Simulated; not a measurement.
# Se8Al4Li4, PBE: a self-consistent calculation at fixed positions

Program: an electronic-structure code (development build), plane waves with its own PAW datasets. The cell is strained, with displaced atoms. It was generated, and needn't be a real material.

## Input

Lengths are in Å, energies in eV and positions fractional. Keys for the starting density, mixing and convergence are left out.

```yaml
crystal:
  lattice:
    - [6.808043, 0.018897, 0.287455]
    - [0.022894, 8.117253, -0.135254]
    - [0.274849, -0.106747, 6.313223]
  atoms:
    - { symbol: Se, position: [0.070276, 0.118201, 0.635814] }
    - { symbol: Se, position: [0.937931, 0.886965, 0.128582] }
    - { symbol: Se, position: [0.441861, 0.613367, 0.128101] }
    - { symbol: Se, position: [0.557235, 0.386931, 0.637484] }
    - { symbol: Se, position: [0.40601, 0.142744, 0.118619] }
    - { symbol: Se, position: [0.597232, 0.865888, 0.613217] }
    - { symbol: Se, position: [0.10165, 0.640052, 0.617576] }
    - { symbol: Se, position: [0.913635, 0.36148, 0.104226] }
    - { symbol: Al, position: [0.074817, 0.123322, 0.004036] }
    - { symbol: Al, position: [0.928881, 0.878694, 0.491419] }
    - { symbol: Al, position: [0.427381, 0.620435, 0.487863] }
    - { symbol: Al, position: [0.577768, 0.377283, 0.989972] }
    - { symbol: Li, position: [0.077831, 0.616903, 0.003441] }
    - { symbol: Li, position: [0.913834, 0.385382, 0.504943] }
    - { symbol: Li, position: [0.410753, 0.117001, 0.493078] }
    - { symbol: Li, position: [0.583041, 0.884565, 0.000435] }
kpoints:
  mp_grid: { grid: [3, 3, 3], shift: [0.5, 0.5, 0.5] }
magnetization:
  spin_polarized: false
scf:
  occupations: { method: fermi_dirac, width: 0.0294 }
  lower_state_search: "off"
hamiltonian:
  pseudopotentials: { kind: paw }
  xc: pbe
basis:
  ecutwfc: 420
```

## Result

- Free energy: -46737.7304 eV per cell, -2921.1081 eV per atom (its zero depends on the PAW datasets)
- Energy extrapolated to zero smearing: -46737.7304 eV per cell
- Valence electrons: 152
- k-points at the start of the run: 14
- Spin: not polarised

Electrons near each atom are the smooth valence density's integral over a sphere (radii in Å: Se 1.40, Al 1.40, Li 1.40). The spheres may overlap, only waves up to 11 Å⁻¹ are summed, and the values aren't ionic charges.

| Atom | Electrons |
|---|---|
| Se 1 | 15.25 |
| Se 2 | 15.30 |
| Se 3 | 15.32 |
| Se 4 | 15.28 |
| Se 5 | 15.22 |
| Se 6 | 15.22 |
| Se 7 | 15.23 |
| Se 8 | 15.25 |
| Al 9 | 2.51 |
| Al 10 | 2.39 |
| Al 11 | 2.45 |
| Al 12 | 2.51 |
| Li 13 | 2.88 |
| Li 14 | 2.80 |
| Li 15 | 2.93 |
| Li 16 | 2.86 |

Long-wave Fourier components of the smooth valence density, as the integral over the cell of the density times exp(-iG·r), in electrons:

| h k l | d, Å | Re | Im |
|---|---|---|---|
| 0 1 0 | 8.114 | -0.19 | -0.84 |
| 1 0 0 | 6.789 | -0.38 | -1.67 |
| 0 0 1 | 6.293 | 1.56 | 1.35 |
| 1 1 0 | 5.227 | 5.98 | 0.58 |
| 1 -1 0 | 5.187 | 8.38 | 0.69 |
| 0 1 -1 | 5.057 | -0.46 | -4.75 |
| 0 1 1 | 4.893 | -1.63 | -6.24 |
| 1 0 1 | 4.826 | 1.70 | 1.47 |
| 1 0 -1 | 4.430 | 1.05 | 0.78 |
| 1 -1 1 | 4.186 | -1.01 | -2.55 |
| 1 1 1 | 4.111 | -0.24 | -1.97 |
| 0 2 0 | 4.057 | -0.92 | 0.16 |
| 1 1 -1 | 3.936 | 1.52 | -3.57 |
| 1 -1 -1 | 3.841 | 1.77 | -1.12 |

This state isn't known to be the ground state.
